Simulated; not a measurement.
# Au3In3La3, r2SCAN with spin-orbit coupling: a self-consistent calculation at fixed positions

Program: an electronic-structure code (development build), plane waves with its own PAW datasets. The cell matches entry 1510189 of the Crystallography Open Database, at 1.023 times its volume per atom.

## Input

Lengths are in Å, energies in eV and positions fractional. Keys for the starting density, mixing and convergence are left out.

```yaml
crystal:
  lattice:
    - [7.78635, 0.0, 0.0]
    - [-3.893175, 6.743179, 0.0]
    - [0.0, 0.0, 4.348143]
  atoms:
    - { symbol: Au, position: [0.0, 0.0, 0.5] }
    - { symbol: In, position: [0.245, 0.0, 0.0] }
    - { symbol: In, position: [0.755, 0.755, 0.0] }
    - { symbol: In, position: [0.0, 0.245, 0.0] }
    - { symbol: Au, position: [0.3333, 0.6667, 0.0] }
    - { symbol: Au, position: [0.6667, 0.3333, 0.0] }
    - { symbol: La, position: [0.585, 0.0, 0.5] }
    - { symbol: La, position: [0.415, 0.415, 0.5] }
    - { symbol: La, position: [0.0, 0.585, 0.5] }
kpoints:
  mp_grid: { grid: [3, 3, 4], shift: [0.0, 0.0, 0.5] }
magnetization:
  noncollinear: true
  spin_orbit: true
scf:
  occupations: { method: fermi_dirac }
hamiltonian:
  pseudopotentials: { kind: paw_fr }
  xc: r2scan
basis:
  ecutwfc: 500
```

## Result

- Free energy: -74982.3436 eV per cell, -8331.3715 eV per atom (its zero depends on the PAW datasets)
- Energy extrapolated to zero smearing: -74982.2825 eV per cell
- Valence electrons: 129
- k-points at the start of the run: 8
- Spin: spinor wavefunctions, with every site's spin moment under 0.01 μB

Electrons near each atom are the smooth valence density's integral over a sphere (radii in Å: Au 1.40, In 1.40, La 1.40). The spheres may overlap, only waves up to 11 Å⁻¹ are summed, and the values aren't ionic charges.

| Atom | Electrons |
|---|---|
| Au 1 | 17.93 |
| In 2 | 11.51 |
| In 3 | 11.51 |
| In 4 | 11.51 |
| Au 5 | 17.93 |
| Au 6 | 17.93 |
| La 7 | 8.16 |
| La 8 | 8.16 |
| La 9 | 8.16 |

Long-wave Fourier components of the smooth valence density, as its integral over the cell times exp(-iG·r), in electrons:

| h k l | d, Å | Re | Im |
|---|---|---|---|
| 0 1 0 | 6.743 | 5.93 | 0.00 |
| 1 0 0 | 6.743 | 5.93 | 0.00 |
| 1 -1 0 | 6.743 | 5.91 | 0.00 |
| 0 0 1 | 4.348 | 25.1 | 0.00 |
| 1 1 0 | 3.893 | 26.8 | -6.98 |
| 1 -2 0 | 3.893 | 26.8 | -6.98 |
| 2 -1 0 | 3.893 | 26.8 | 6.98 |
| 0 1 1 | 3.654 | -14.1 | 0.00 |
| 0 1 -1 | 3.654 | -14.1 | 0.00 |
| 1 0 1 | 3.654 | -14.1 | 0.00 |
| 1 0 -1 | 3.654 | -14.1 | 0.00 |
| 1 -1 1 | 3.654 | -14.1 | 0.00 |
| 1 -1 -1 | 3.654 | -14.1 | 0.00 |
| 0 2 0 | 3.372 | 0.91 | 0.00 |

This state isn't known to be the ground state.
